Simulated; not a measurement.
# Ca3Sr6, HSE06: a self-consistent calculation at fixed positions

Program: an electronic-structure code (development build), plane waves with its own PAW datasets. The cell is a known structure type with other elements put in, at an estimated volume. It was generated, and needn't be a real material.

## Input

Lengths are in Å, energies in eV and positions fractional. Keys for the starting density, mixing and convergence are left out.

```yaml
crystal:
  lattice:
    - [5.931762, 0.0, 0.0]
    - [-2.965881, 5.137062, 0.0]
    - [0.0, 0.0, 8.262714]
  atoms:
    - { symbol: Ca, position: [0.5, 0.5, 0.1667] }
    - { symbol: Ca, position: [0.0, 0.5, 0.83337] }
    - { symbol: Ca, position: [0.5, 0.0, 0.50003] }
    - { symbol: Sr, position: [0.8382, 0.1618, 0.1667] }
    - { symbol: Sr, position: [0.6764, 0.8382, 0.83337] }
    - { symbol: Sr, position: [0.8382, 0.6764, 0.50003] }
    - { symbol: Sr, position: [0.1618, 0.8382, 0.1667] }
    - { symbol: Sr, position: [0.3236, 0.1618, 0.83337] }
    - { symbol: Sr, position: [0.1618, 0.3236, 0.50003] }
kpoints:
  mp_grid: { grid: [2, 2, 1], shift: [0, 0, 0] }
magnetization:
  spin_polarized: false
scf:
  occupations: { method: fermi_dirac }
hamiltonian:
  pseudopotentials: { kind: paw }
  xc: hse06
basis:
  ecutwfc: 420
```

## Result

The hybrid ran on the mesh above. Its free energy and density were then corrected to a 4×4×2 mesh, by adding the change that a PBE run showed between the two meshes.

- Free energy: -26723.9061 eV per cell, -2969.3229 eV per atom (its zero depends on the PAW datasets)
- Valence electrons: 90
- k-points at the start of the run: 2
- Spin: not polarised

Electrons near each atom are the smooth valence density's integral over a sphere (radii in Å: Ca 1.40, Sr 1.40). The spheres may overlap, only waves up to 11 Å⁻¹ are summed, and the values aren't ionic charges.

| Atom | Electrons |
|---|---|
| Ca 1 | 8.59 |
| Ca 2 | 8.59 |
| Ca 3 | 8.59 |
| Sr 4 | 8.25 |
| Sr 5 | 8.25 |
| Sr 6 | 8.25 |
| Sr 7 | 8.25 |
| Sr 8 | 8.25 |
| Sr 9 | 8.25 |

Long-wave Fourier components of the smooth valence density, as its integral over the cell times exp(-iG·r), in electrons:

| h k l | d, Å | Re | Im |
|---|---|---|---|
| 0 1 0 | 5.137 | 1.01 | 0.00 |
| 1 0 0 | 5.137 | 1.01 | 0.00 |
| 1 -1 0 | 5.137 | 1.01 | 0.00 |
| 0 1 1 | 4.363 | -1.71 | 0.00 |
| 0 1 -1 | 4.363 | -1.71 | 0.00 |
| 1 0 1 | 4.363 | 0.85 | 1.48 |
| 1 0 -1 | 4.363 | 0.85 | -1.48 |
| 1 -1 1 | 4.363 | 0.85 | -1.48 |
| 1 -1 -1 | 4.363 | 0.85 | 1.48 |
| 0 1 2 | 3.219 | 2.09 | 0.00 |
| 0 1 -2 | 3.219 | 2.09 | 0.00 |
| 1 0 2 | 3.219 | -1.04 | 1.81 |
| 1 0 -2 | 3.219 | -1.04 | -1.81 |
| 1 -1 2 | 3.219 | -1.05 | -1.81 |

This state isn't known to be the ground state.
